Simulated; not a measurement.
# Tl4S4, PBE: a self-consistent calculation at fixed positions

Program: an electronic-structure code (development build), plane waves with its own PAW datasets. The cell is a known structure type with other elements put in, at an estimated volume. It was generated, and needn't be a real material.

## Input

Lengths are in Å, energies in eV and positions fractional. Keys for the starting density, mixing and convergence are left out.

```yaml
crystal:
  lattice:
    - [-3.885541, 3.885541, 3.39137]
    - [3.885541, -3.885541, 3.39137]
    - [3.885541, 3.885541, -3.39137]
  atoms:
    - { symbol: Tl, position: [0.25, 0.25, 0.0] }
    - { symbol: Tl, position: [0.75, 0.75, 0.0] }
    - { symbol: Tl, position: [0.75, 0.25, 0.5] }
    - { symbol: Tl, position: [0.25, 0.75, 0.5] }
    - { symbol: S, position: [0.679, 0.179, 0.858] }
    - { symbol: S, position: [0.179, 0.321, 0.5] }
    - { symbol: S, position: [0.321, 0.821, 0.142] }
    - { symbol: S, position: [0.821, 0.679, 0.5] }
kpoints:
  mp_grid: { grid: [4, 4, 4], shift: [0.0, 0.0, 0.0] }
magnetization:
  spin_polarized: false
scf:
  occupations: { method: methfessel_paxton, width: 0.0361 }
  lower_state_search: "off"
hamiltonian:
  pseudopotentials: { kind: paw }
  xc: pbe
basis:
  ecutwfc: 420
```

## Result

- Free energy: -49386.3901 eV per cell, -6173.2988 eV per atom (its zero depends on the PAW datasets)
- Energy extrapolated to zero smearing: -49386.3901 eV per cell
- Valence electrons: 76
- k-points at the start of the run: 13
- Spin: not polarised

Electrons near each atom are the smooth valence density's integral over a sphere (radii in Å: Tl 1.40, S 1.32). The spheres may overlap, only waves up to 11 Å⁻¹ are summed, and the values aren't ionic charges.

| Atom | Electrons |
|---|---|
| Tl 1 | 11.16 |
| Tl 2 | 11.16 |
| Tl 3 | 11.29 |
| Tl 4 | 11.29 |
| S 5 | 5.20 |
| S 6 | 5.20 |
| S 7 | 5.20 |
| S 8 | 5.20 |

Long-wave Fourier components of the smooth valence density, as its integral over the cell times exp(-iG·r), in electrons:

| h k l | d, Å | Re | Im |
|---|---|---|---|
| 1 -1 0 | 5.495 | -3.44 | 0.00 |
| 0 0 1 | 5.495 | -3.44 | 0.00 |
| 1 -1 -1 | 3.885 | 25.3 | 0.00 |
| 1 -1 1 | 3.885 | 25.3 | 0.00 |
| 1 1 -1 | 3.391 | -18.1 | 0.00 |
| 0 1 1 | 3.093 | 7.80 | 0.00 |
| 0 1 -2 | 3.093 | -7.80 | 0.00 |
| 1 0 1 | 3.093 | -7.80 | 0.00 |
| 1 0 -2 | 3.093 | 7.80 | 0.00 |
| 1 -2 0 | 3.093 | -7.80 | 0.00 |
| 1 -2 1 | 3.093 | 7.80 | 0.00 |
| 2 -1 0 | 3.093 | 7.80 | 0.00 |
| 2 -1 -1 | 3.093 | -7.80 | 0.00 |
| 0 2 -1 | 2.886 | -1.89 | 0.00 |

This state isn't known to be the ground state.
